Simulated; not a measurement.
# Nb4Si8Co4, r2SCAN: a self-consistent calculation at fixed positions

Program: an electronic-structure code (development build), plane waves with its own PAW datasets. The cell is disordered. It was generated, and needn't be a real material.

## Input

Lengths are in Å, energies in eV and positions fractional. Keys for the starting density, mixing and convergence are left out.

```yaml
crystal:
  lattice:
    - [6.69462, -0.019747, 0.7185]
    - [-0.966113, 6.717357, 1.051935]
    - [0.461914, -0.36665, 5.257722]
  atoms:
    - { symbol: Nb, position: [0.991731, 0.312278, 0.658577] }
    - { symbol: Nb, position: [0.464602, 0.055974, 0.023224] }
    - { symbol: Nb, position: [0.003499, 0.710406, 0.391717] }
    - { symbol: Nb, position: [0.273722, 0.666614, 0.778146] }
    - { symbol: Si, position: [0.830714, 0.95865, 0.661785] }
    - { symbol: Si, position: [0.558898, 0.429237, 0.220268] }
    - { symbol: Si, position: [0.421471, 0.724817, 0.302778] }
    - { symbol: Si, position: [0.622429, 0.566545, 0.571257] }
    - { symbol: Si, position: [0.381364, 0.292992, 0.611177] }
    - { symbol: Si, position: [0.115197, 0.086786, 0.307888] }
    - { symbol: Si, position: [0.153258, 0.003884, 0.750812] }
    - { symbol: Si, position: [0.617789, 0.72464, 0.922997] }
    - { symbol: Co, position: [0.524816, 0.991692, 0.524039] }
    - { symbol: Co, position: [0.812761, 0.190186, 0.225139] }
    - { symbol: Co, position: [0.883077, 0.557468, 0.994884] }
    - { symbol: Co, position: [0.219336, 0.433088, 0.203627] }
kpoints:
  mp_grid: { grid: [3, 3, 4], shift: [0.5, 0.0, 0.5] }
magnetization:
  spin_polarized: false
scf:
  occupations: { method: fermi_dirac }
  lower_state_search: "off"
hamiltonian:
  pseudopotentials: { kind: paw }
  xc: r2scan
basis:
  ecutwfc: 500
```

## Result

- Free energy: -43887.3656 eV per cell, -2742.9603 eV per atom (its zero depends on the PAW datasets)
- Energy extrapolated to zero smearing: -43887.1500 eV per cell
- Valence electrons: 152
- k-points at the start of the run: 18
- Spin: not polarised

Electrons near each atom are the smooth valence density's integral over a sphere (radii in Å: Nb 1.40, Si 1.40, Co 1.39). The spheres may overlap, only waves up to 11 Å⁻¹ are summed, and the values aren't ionic charges.

| Atom | Electrons |
|---|---|
| Nb 1 | 11.47 |
| Nb 2 | 11.35 |
| Nb 3 | 11.41 |
| Nb 4 | 11.58 |
| Si 5 | 3.99 |
| Si 6 | 4.09 |
| Si 7 | 4.15 |
| Si 8 | 4.04 |
| Si 9 | 3.88 |
| Si 10 | 3.84 |
| Si 11 | 3.83 |
| Si 12 | 4.26 |
| Co 13 | 17.04 |
| Co 14 | 16.61 |
| Co 15 | 16.88 |
| Co 16 | 16.96 |

Long-wave Fourier components of the smooth valence density, as its integral over the cell times exp(-iG·r), in electrons:

| h k l | d, Å | Re | Im |
|---|---|---|---|
| 0 1 0 | 6.779 | -8.50 | -6.24 |
| 1 0 0 | 6.538 | 8.22 | -1.10 |
| 0 0 1 | 5.166 | 0.54 | -14.8 |
| 1 -1 0 | 5.084 | -39.3 | 14.5 |
| 1 0 1 | 4.528 | 10.9 | -3.21 |
| 1 1 0 | 4.401 | -23.2 | 7.37 |
| 0 1 1 | 4.320 | -35.0 | 3.43 |
| 0 1 -1 | 3.925 | -4.35 | -6.30 |
| 1 -1 1 | 3.787 | 5.69 | -10.6 |
| 1 1 1 | 3.744 | 12.5 | -8.09 |
| 1 0 -1 | 3.702 | 1.55 | 9.01 |
| 1 -1 -1 | 3.479 | -6.19 | -9.92 |
| 0 2 0 | 3.389 | 13.7 | -17.3 |
| 2 0 0 | 3.269 | 7.80 | 16.6 |

This state isn't known to be the ground state.
